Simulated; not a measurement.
# Ge4Ca2Be4, PBE: a self-consistent calculation at fixed positions

Program: an electronic-structure code (development build), plane waves with its own PAW datasets. The cell is strained, with displaced atoms. It was generated, and needn't be a real material.

## Input

Lengths are in Å, energies in eV and positions fractional. Keys for the starting density, mixing and convergence are left out.

```yaml
crystal:
  lattice:
    - [3.974836, -0.021823, 0.013635]
    - [-0.021823, 3.978499, -0.005128]
    - [0.033648, -0.012653, 9.834456]
  atoms:
    - { symbol: Ge, position: [0.224758, 0.254997, 0.376532] }
    - { symbol: Ge, position: [0.76559, 0.783413, 0.655848] }
    - { symbol: Ca, position: [0.271657, 0.176251, 0.748166] }
    - { symbol: Ca, position: [0.747905, 0.752822, 0.210829] }
    - { symbol: Be, position: [0.216323, 0.222707, 0.131291] }
    - { symbol: Be, position: [0.759961, 0.760116, 0.880336] }
    - { symbol: Ge, position: [0.707512, 0.286704, 0.00587] }
    - { symbol: Ge, position: [0.283394, 0.785994, 0.991906] }
    - { symbol: Be, position: [0.806732, 0.285003, 0.495044] }
    - { symbol: Be, position: [0.29938, 0.812317, 0.511284] }
kpoints:
  mp_grid: { grid: [5, 5, 2], shift: [0.0, 0.5, 0.5] }
magnetization:
  spin_polarized: false
scf:
  occupations: { method: fermi_dirac }
  lower_state_search: "off"
hamiltonian:
  pseudopotentials: { kind: paw }
  xc: pbe
basis:
  ecutwfc: 420
```

## Result

- Free energy: -21185.1854 eV per cell, -2118.5185 eV per atom (its zero depends on the PAW datasets)
- Energy extrapolated to zero smearing: -21185.1552 eV per cell
- Valence electrons: 84
- k-points at the start of the run: 25
- Spin: not polarised

Electrons near each atom are the smooth valence density's integral over a sphere (radii in Å: Ge 1.40, Ca 1.40, Be 1.31). The spheres may overlap, only waves up to 11 Å⁻¹ are summed, and the values aren't ionic charges.

| Atom | Electrons |
|---|---|
| Ge 1 | 13.19 |
| Ge 2 | 13.19 |
| Ca 3 | 8.69 |
| Ca 4 | 8.62 |
| Be 5 | 2.12 |
| Be 6 | 2.31 |
| Ge 7 | 13.29 |
| Ge 8 | 13.32 |
| Be 9 | 1.94 |
| Be 10 | 1.85 |

Long-wave Fourier components of the smooth valence density, as its integral over the cell times exp(-iG·r), in electrons:

| h k l | d, Å | Re | Im |
|---|---|---|---|
| 0 0 1 | 9.834 | 10.8 | 2.20 |
| 0 0 2 | 4.917 | 7.42 | -2.74 |
| 0 1 0 | 3.978 | 5.62 | 0.48 |
| 1 0 0 | 3.975 | -3.08 | 0.02 |
| 1 0 1 | 3.694 | -10.6 | 2.00 |
| 0 1 -1 | 3.691 | 5.40 | -1.53 |
| 0 1 1 | 3.685 | -7.51 | 8.79 |
| 1 0 -1 | 3.676 | -2.92 | 4.55 |
| 0 0 3 | 3.278 | 30.8 | -6.38 |
| 1 0 2 | 3.101 | 17.7 | -2.63 |
| 0 1 -2 | 3.097 | -22.1 | -1.65 |
| 0 1 2 | 3.089 | 15.2 | -5.77 |
| 1 0 -2 | 3.081 | -25.7 | -3.95 |
| 1 -1 0 | 2.827 | 10.6 | -4.63 |

This state isn't known to be the ground state.
